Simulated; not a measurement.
# As4Pa2, PBE: a self-consistent calculation at fixed positions

Program: an electronic-structure code (development build), plane waves with its own PAW datasets. The cell is strained, with displaced atoms. It was generated, and needn't be a real material.

## Input

Lengths are in Å, energies in eV and positions fractional. Keys for the starting density, mixing and convergence are left out.

```yaml
crystal:
  lattice:
    - [4.068365, -0.035492, -0.01968]
    - [-0.035492, 4.069396, 0.03823]
    - [-0.040307, 0.0783, 8.503255]
  atoms:
    - { symbol: As, position: [0.992892, 0.541961, 0.352279] }
    - { symbol: As, position: [0.543044, 0.987623, 0.653224] }
    - { symbol: As, position: [0.010565, 0.916575, 0.983394] }
    - { symbol: As, position: [0.495895, 0.56071, 0.016079] }
    - { symbol: Pa, position: [0.011154, 0.455654, 0.756591] }
    - { symbol: Pa, position: [0.388235, 0.007536, 0.245294] }
kpoints:
  mp_grid: { grid: [5, 5, 2], shift: [0.5, 0.0, 0.5] }
magnetization:
  spin_polarized: false
scf:
  occupations: { method: fermi_dirac }
  lower_state_search: "off"
hamiltonian:
  pseudopotentials: { kind: paw }
  xc: pbe
basis:
  ecutwfc: 420
```

## Result

- Free energy: -46723.6423 eV per cell, -7787.2737 eV per atom (its zero depends on the PAW datasets)
- Energy extrapolated to zero smearing: -46723.5518 eV per cell
- Valence electrons: 86
- k-points at the start of the run: 25
- Spin: not polarised

Electrons near each atom are the smooth valence density's integral over a sphere (radii in Å: As 1.40, Pa 1.40). The spheres may overlap, only waves up to 11 Å⁻¹ are summed, and the values aren't ionic charges.

| Atom | Electrons |
|---|---|
| As 1 | 14.18 |
| As 2 | 14.09 |
| As 3 | 14.41 |
| As 4 | 14.32 |
| Pa 5 | 9.71 |
| Pa 6 | 9.79 |

Long-wave Fourier components of the smooth valence density, as its integral over the cell times exp(-iG·r), in electrons:

| h k l | d, Å | Re | Im |
|---|---|---|---|
| 0 0 1 | 8.502 | 12.3 | 0.33 |
| 0 0 2 | 4.251 | 0.92 | 0.52 |
| 0 1 0 | 4.068 | -0.09 | 12.1 |
| 1 0 0 | 4.068 | 2.10 | -2.60 |
| 0 1 1 | 3.697 | 2.34 | 15.2 |
| 1 0 -1 | 3.683 | 5.36 | 1.35 |
| 1 0 1 | 3.656 | -6.21 | -7.93 |
| 0 1 -1 | 3.644 | -3.64 | -0.39 |
| 0 1 2 | 2.967 | -3.50 | -6.84 |
| 1 0 -2 | 2.953 | -2.58 | -22.1 |
| 1 0 2 | 2.925 | 1.42 | 24.5 |
| 0 1 -2 | 2.913 | 0.44 | 24.3 |
| 1 -1 0 | 2.902 | -8.71 | -2.75 |
| 1 1 0 | 2.852 | -8.44 | 1.46 |

This state isn't known to be the ground state.
